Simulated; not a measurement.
# In4N, PBE: a self-consistent calculation at fixed positions

Program: an electronic-structure code (development build), plane waves with its own PAW datasets. The system is an isolated atom, molecule or cluster in a periodic box.

## Input

Lengths are in Å, energies in eV and positions fractional. Keys for the starting density, mixing and convergence are left out.

```yaml
crystal:
  lattice:
    - [13.361299, 0.0, 0.0]
    - [0.0, 13.537496, 0.0]
    - [0.0, 0.0, 13.643602]
  atoms:
    - { symbol: In, position: [0.610590466, 0.38434121, 0.544570771] }
    - { symbol: In, position: [0.389409534, 0.455871063, 0.618647829] }
    - { symbol: In, position: [0.426202371, 0.427051185, 0.381352171] }
    - { symbol: "N", position: [0.49162329, 0.470786766, 0.509103737] }
    - { symbol: In, position: [0.533571214, 0.61565879, 0.50439893] }
kpoints:
  mp_grid: { grid: [1, 1, 1], shift: [0.0, 0.0, 0.0] }
magnetization:
  spin_polarized: true
scf:
  occupations: { method: methfessel_paxton, width: 0.0223 }
hamiltonian:
  pseudopotentials: { kind: paw }
  xc: pbe
basis:
  ecutwfc: 420
```

## Result

- Free energy: -22769.8089 eV per cell, -4553.9618 eV per atom (its zero depends on the PAW datasets)
- Energy extrapolated to zero smearing: -22769.8089 eV per cell
- Valence electrons: 57
- k-points at the start of the run: 1
- Spin: collinear
- Total spin moment of the cell: about 1.0 μB

Electrons near each atom are the smooth valence density's integral over a sphere (radii in Å: In 1.40, N 1.02). The spheres may overlap, only waves up to 11 Å⁻¹ are summed, and the values aren't ionic charges. The spin moments are the program's own, from other spheres that don't overlap.

| Atom | Electrons | Spin moment, μB |
|---|---|---|
| In 1 | 11.52 | 0.01 |
| In 2 | 11.53 | 0.01 |
| In 3 | 11.51 | 0.01 |
| N 4 | 5.07 | -0.03 |
| In 5 | 11.51 | 0.01 |

Long-wave Fourier components of the smooth valence density, as its integral over the cell times exp(-iG·r), in electrons:

| h k l | d, Å | Re | Im |
|---|---|---|---|
| 0 0 1 | 13.644 | -48.0 | 4.13 |
| 0 1 0 | 13.537 | -46.9 | -9.95 |
| 1 0 0 | 13.361 | -47.6 | -3.26 |
| 0 1 1 | 9.610 | 39.8 | 3.36 |
| 0 1 -1 | 9.610 | 38.3 | 10.5 |
| 1 0 1 | 9.546 | 39.7 | -2.27 |
| 1 0 -1 | 9.546 | 41.0 | 1.96 |
| 1 1 0 | 9.509 | 38.0 | 11.5 |
| 1 -1 0 | 9.509 | 40.3 | -1.54 |
| 1 1 1 | 7.801 | -33.0 | -2.52 |
| 1 1 -1 | 7.801 | -32.6 | -9.31 |
| 1 -1 1 | 7.801 | -33.1 | 2.64 |
| 1 -1 -1 | 7.801 | -33.0 | 2.11 |
| 0 0 2 | 6.822 | 27.5 | -7.33 |

This state isn't known to be the ground state.
